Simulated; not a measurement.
# Hf2Ti2As2, PBE: a self-consistent calculation at fixed positions

Program: an electronic-structure code (development build), plane waves with its own PAW datasets. The cell is a known structure type with other elements put in, then strained and with its atoms displaced. It was generated, and needn't be a real material.

## Input

Lengths are in Å, energies in eV and positions fractional. Keys for the starting density, mixing and convergence are left out.

```yaml
crystal:
  lattice:
    - [-0.085705, 3.905372, -0.035324]
    - [3.794077, -0.085705, -0.033096]
    - [1.918768, 1.978763, -7.558657]
  atoms:
    - { symbol: Hf, position: [0.322928, 0.3202, 0.353586] }
    - { symbol: Hf, position: [0.698515, 0.666683, 0.638055] }
    - { symbol: Ti, position: [0.519421, 0.006216, 0.998393] }
    - { symbol: Ti, position: [0.00079, 0.492844, 0.994432] }
    - { symbol: As, position: [0.109818, 0.143678, 0.733741] }
    - { symbol: As, position: [0.87152, 0.846514, 0.259531] }
kpoints:
  mp_grid: { grid: [5, 5, 3], shift: [0.5, 0.0, 0.0] }
magnetization:
  spin_polarized: false
scf:
  occupations: { method: gaussian, width: 0.0435 }
  lower_state_search: "off"
hamiltonian:
  pseudopotentials: { kind: paw }
  xc: pbe
basis:
  ecutwfc: 420
```

## Result

- Free energy: -46159.1947 eV per cell, -7693.1991 eV per atom (its zero depends on the PAW datasets)
- Energy extrapolated to zero smearing: -46159.1933 eV per cell
- Valence electrons: 106
- k-points at the start of the run: 38
- Spin: not polarised

Electrons near each atom are the smooth valence density's integral over a sphere (radii in Å: Hf 1.40, Ti 1.40, As 1.40). The spheres may overlap, only waves up to 11 Å⁻¹ are summed, and the values aren't ionic charges.

| Atom | Electrons |
|---|---|
| Hf 1 | 23.90 |
| Hf 2 | 23.92 |
| Ti 3 | 11.03 |
| Ti 4 | 11.05 |
| As 5 | 14.39 |
| As 6 | 14.38 |

Long-wave Fourier components of the smooth valence density, as its integral over the cell times exp(-iG·r), in electrons:

| h k l | d, Å | Re | Im |
|---|---|---|---|
| 0 0 1 | 7.523 | -10.5 | -0.34 |
| 1 0 1 | 3.794 | -4.97 | 3.18 |
| 0 0 2 | 3.761 | -13.8 | -0.62 |
| 1 0 0 | 3.760 | 1.73 | 3.03 |
| 0 1 1 | 3.692 | 1.38 | -1.11 |
| 0 1 0 | 3.660 | -4.77 | -1.05 |
| 1 0 2 | 3.108 | 17.8 | -0.99 |
| 1 0 -1 | 3.052 | 18.5 | -3.02 |
| 0 1 2 | 3.050 | 19.1 | 1.10 |
| 0 1 -1 | 2.998 | 16.8 | -0.10 |
| 1 -1 0 | 2.782 | 37.8 | -2.12 |
| 1 1 1 | 2.660 | 37.2 | 2.54 |
| 1 -1 1 | 2.609 | -34.9 | 1.77 |
| 1 -1 -1 | 2.609 | -32.5 | 4.11 |

This state isn't known to be the ground state.
